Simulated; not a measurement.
# Pt6Yb2, PBE: a self-consistent calculation at fixed positions

Program: an electronic-structure code (development build), plane waves with its own PAW datasets. The cell matches entry 1538195 of the Crystallography Open Database, at 1.005 times its volume per atom.

## Input

Lengths are in Å, energies in eV and positions fractional. Keys for the starting density, mixing and convergence are left out.

```yaml
crystal:
  lattice:
    - [4.04674837, 0.0, 4.04674837]
    - [0.0, 4.04674837, 0.0]
    - [4.04674837, 0.0, -4.04674837]
  atoms:
    - { symbol: Pt, position: [0.25, 0.5, 0.75] }
    - { symbol: Pt, position: [0.75, 0.5, 0.25] }
    - { symbol: Pt, position: [0.0, 0.0, 0.5] }
    - { symbol: Pt, position: [0.5, 0.0, 0.0] }
    - { symbol: Pt, position: [0.25, 0.5, 0.25] }
    - { symbol: Pt, position: [0.75, 0.5, 0.75] }
    - { symbol: Yb, position: [0.0, 0.0, 0.0] }
    - { symbol: Yb, position: [0.5, 0.0, 0.5] }
kpoints:
  mp_grid: { grid: [3, 5, 3], shift: [0.0, 0.5, 0.0] }
magnetization:
  spin_polarized: true
scf:
  occupations: { method: fermi_dirac }
hamiltonian:
  pseudopotentials: { kind: paw }
  xc: pbe
basis:
  ecutwfc: 420
```

## Result

- Free energy: -102734.3228 eV per cell, -12841.7904 eV per atom (its zero depends on the PAW datasets)
- Energy extrapolated to zero smearing: -102734.0533 eV per cell
- Valence electrons: 156
- k-points at the start of the run: 9
- Spin: collinear
- Total spin moment of the cell: about 1.2 μB

Electrons near each atom are the smooth valence density's integral over a sphere (radii in Å: Pt 1.40, Yb 1.40). The spheres may overlap, only waves up to 11 Å⁻¹ are summed, and the values aren't ionic charges. The spin moments are the program's own, from other spheres that don't overlap.

| Atom | Electrons | Spin moment, μB |
|---|---|---|
| Pt 1 | 17.04 | 0.02 |
| Pt 2 | 17.04 | 0.02 |
| Pt 3 | 17.04 | 0.02 |
| Pt 4 | 17.04 | 0.02 |
| Pt 5 | 17.04 | 0.02 |
| Pt 6 | 17.04 | 0.02 |
| Yb 7 | 22.37 | 0.50 |
| Yb 8 | 22.37 | 0.50 |

Long-wave Fourier components of the smooth valence density, as its integral over the cell times exp(-iG·r), in electrons:

| h k l | d, Å | Re | Im |
|---|---|---|---|
| 0 1 0 | 4.047 | 11.2 | 0.00 |
| 1 0 1 | 4.047 | 11.1 | 0.00 |
| 1 0 -1 | 4.047 | 11.1 | 0.00 |
| 0 0 2 | 2.861 | 11.1 | 0.00 |
| 1 1 1 | 2.861 | 11.1 | 0.00 |
| 1 1 -1 | 2.861 | 11.1 | 0.00 |
| 1 -1 1 | 2.861 | 11.1 | 0.00 |
| 1 -1 -1 | 2.861 | 11.1 | 0.00 |
| 2 0 0 | 2.861 | 11.1 | 0.00 |
| 0 1 2 | 2.336 | 76.0 | 0.00 |
| 0 1 -2 | 2.336 | 76.0 | 0.00 |
| 2 1 0 | 2.336 | 76.0 | 0.00 |
| 2 -1 0 | 2.336 | 76.0 | 0.00 |
| 0 2 0 | 2.023 | 62.9 | 0.00 |

This state isn't known to be the ground state.
